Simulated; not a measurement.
# Sn4Nb12, a composed functional +U: a self-consistent calculation at fixed positions

Program: an electronic-structure code (development build), plane waves with its own PAW datasets. The cell is a slab in vacuum. It was generated, and needn't be a real material.

## Input

Lengths are in Å, energies in eV and positions fractional. Keys for the starting density, mixing and convergence are left out.

```yaml
crystal:
  lattice:
    - [5.280223, 0.0, 0.0]
    - [-0.033517, -5.270747, 0.0]
    - [0.0, 0.0, 20.682608]
  atoms:
    - { symbol: Sn, position: [0.998132, 0.002133, 0.095343] }
    - { symbol: Sn, position: [0.003285, 0.004726, 0.350818] }
    - { symbol: Sn, position: [0.518706, 0.498362, 0.223097] }
    - { symbol: Sn, position: [0.511464, 0.499554, 0.477365] }
    - { symbol: Nb, position: [0.006591, 0.251837, 0.225621], spin: 1.0 }
    - { symbol: Nb, position: [0.012365, 0.26671, 0.47519], spin: 1.0 }
    - { symbol: Nb, position: [0.752622, 0.491156, 0.092284], spin: 1.0 }
    - { symbol: Nb, position: [0.761566, 0.511124, 0.351341], spin: 1.0 }
    - { symbol: Nb, position: [0.010625, 0.757468, 0.225009], spin: 1.0 }
    - { symbol: Nb, position: [0.028163, 0.749058, 0.479534], spin: 1.0 }
    - { symbol: Nb, position: [0.26141, 0.491137, 0.097246], spin: 1.0 }
    - { symbol: Nb, position: [0.256759, 0.503513, 0.351267], spin: 1.0 }
    - { symbol: Nb, position: [0.502802, 0.988362, 0.028987], spin: 1.0 }
    - { symbol: Nb, position: [0.500452, 0.004935, 0.284828], spin: 1.0 }
    - { symbol: Nb, position: [0.505375, 0.006137, 0.159601], spin: 1.0 }
    - { symbol: Nb, position: [0.503255, 0.005121, 0.412989], spin: 1.0 }
kpoints:
  mp_grid: { grid: [4, 4, 1], shift: [0.5, 0.0, 0.0] }
magnetization:
  spin_polarized: true
scf:
  occupations: { method: gaussian, width: 0.1343 }
hamiltonian:
  pseudopotentials: { kind: paw }
  xc: { exchange: b88, correlation: lda }
  hubbard:
    projectors: all-electron-ortho-atomic
    sites: [{ species: Nb, l: d, u_eff: 3.16 }]
basis:
  ecutwfc: 420
```

## Result

- Free energy: -79706.8565 eV per cell, -4981.6785 eV per atom (its zero depends on the PAW datasets)
- Energy extrapolated to zero smearing: -79706.8213 eV per cell
- Valence electrons: 212
- k-points at the start of the run: 8
- Spin: collinear

Electrons near each atom are the smooth valence density's integral over a sphere (radii in Å: Sn 1.40, Nb 1.40). The spheres may overlap, only waves up to 11 Å⁻¹ are summed, and the values aren't ionic charges. The spin moments are the program's own, from other spheres that don't overlap.

| Atom | Electrons | Spin moment, μB |
|---|---|---|
| Sn 1 | 12.59 | -0.05 |
| Sn 2 | 12.70 | -0.01 |
| Sn 3 | 12.69 | 0.00 |
| Sn 4 | 12.54 | -0.04 |
| Nb 5 | 11.52 | -0.68 |
| Nb 6 | 11.47 | 1.04 |
| Nb 7 | 11.42 | 0.17 |
| Nb 8 | 11.51 | -0.12 |
| Nb 9 | 11.51 | 0.62 |
| Nb 10 | 11.42 | 0.83 |
| Nb 11 | 11.43 | 0.77 |
| Nb 12 | 11.51 | -0.36 |
| Nb 13 | 11.27 | 2.08 |
| Nb 14 | 11.54 | 0.74 |
| Nb 15 | 11.52 | -1.07 |
| Nb 16 | 11.37 | -1.25 |

Long-wave Fourier components of the smooth valence density, as its integral over the cell times exp(-iG·r), in electrons:

| h k l | d, Å | Re | Im |
|---|---|---|---|
| 0 0 1 | 20.683 | -17.8 | -131 |
| 0 0 2 | 10.341 | 3.83 | 0.29 |
| 0 0 3 | 6.894 | -16.5 | -38.9 |
| 1 0 0 | 5.280 | -0.51 | -0.88 |
| 0 1 0 | 5.271 | -0.82 | -1.19 |
| 0 0 4 | 5.171 | 4.36 | -2.05 |
| 1 0 1 | 5.116 | -9.83 | 2.35 |
| 1 0 -1 | 5.116 | -9.92 | 2.50 |
| 0 1 1 | 5.107 | 11.6 | -1.45 |
| 0 1 -1 | 5.107 | 14.2 | 0.32 |
| 1 0 2 | 4.703 | 0.36 | -0.25 |
| 1 0 -2 | 4.703 | -1.44 | -1.83 |
| 0 1 2 | 4.696 | -2.70 | 0.73 |
| 0 1 -2 | 4.696 | -0.93 | 0.40 |

A later search on this cell and these settings reached a state 8.4 meV per atom lower, so the state above isn't the ground state.
